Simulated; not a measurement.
# Cr2HgS4, r2SCAN: a self-consistent calculation at fixed positions

Program: an electronic-structure code (development build), plane waves with its own PAW datasets. The cell is a known structure type with other elements put in, at an estimated volume. It was generated, and needn't be a real material.

## Input

Lengths are in Å, energies in eV and positions fractional. Keys for the starting density, mixing and convergence are left out.

```yaml
crystal:
  lattice:
    - [0.0, 5.41201099, 0.0]
    - [5.41201099, 0.0, 0.0]
    - [2.70600599, 2.70600599, -5.05896833]
  atoms:
    - { symbol: Cr, position: [0.5, 0.5, 0.0] }
    - { symbol: Hg, position: [0.0, 0.0, 0.0] }
    - { symbol: Cr, position: [0.75, 0.25, 0.5] }
    - { symbol: S, position: [0.397, 0.417, 0.726] }
    - { symbol: S, position: [0.583, 0.123, 0.274] }
    - { symbol: S, position: [0.877, 0.857, 0.726] }
    - { symbol: S, position: [0.143, 0.603, 0.274] }
kpoints:
  mp_grid: { grid: [4, 4, 4], shift: [0.0, 0.0, 0.0] }
magnetization:
  spin_polarized: false
scf:
  occupations: { method: fermi_dirac }
  lower_state_search: "off"
hamiltonian:
  pseudopotentials: { kind: paw }
  xc: r2scan
basis:
  ecutwfc: 500
```

## Result

- Free energy: -24217.3223 eV per cell, -3459.6175 eV per atom (its zero depends on the PAW datasets)
- Energy extrapolated to zero smearing: -24217.1726 eV per cell
- Valence electrons: 72
- k-points at the start of the run: 14
- Spin: not polarised

Electrons near each atom are the smooth valence density's integral over a sphere (radii in Å: Cr 1.40, Hg 1.40, S 1.32). The spheres may overlap, only waves up to 11 Å⁻¹ are summed, and the values aren't ionic charges.

| Atom | Electrons |
|---|---|
| Cr 1 | 13.64 |
| Hg 2 | 18.69 |
| Cr 3 | 13.44 |
| S 4 | 5.43 |
| S 5 | 5.43 |
| S 6 | 5.43 |
| S 7 | 5.43 |

Long-wave Fourier components of the smooth valence density, as the integral over the cell of the density times exp(-iG·r), in electrons:

| h k l | d, Å | Re | Im |
|---|---|---|---|
| 0 0 1 | 5.059 | 13.9 | 0.00 |
| 0 1 0 | 4.772 | 3.21 | -10.8 |
| 1 0 0 | 4.772 | 3.21 | 10.8 |
| 0 1 1 | 4.772 | 3.21 | 10.8 |
| 1 0 1 | 4.772 | 3.21 | -10.8 |
| 1 1 1 | 3.827 | 14.8 | 0.00 |
| 1 -1 0 | 3.827 | 14.8 | 0.00 |
| 1 1 0 | 3.052 | 31.5 | 10.5 |
| 1 1 2 | 3.052 | 31.5 | -10.5 |
| 1 -1 1 | 3.052 | 31.5 | 10.5 |
| 1 -1 -1 | 3.052 | 31.5 | -10.5 |
| 0 1 -1 | 2.862 | 3.98 | 9.32 |
| 1 0 -1 | 2.862 | 3.98 | -9.32 |
| 0 1 2 | 2.862 | 3.98 | -9.32 |

This state isn't known to be the ground state. Spin polarisation was switched off, and a magnetic state may lie much lower.
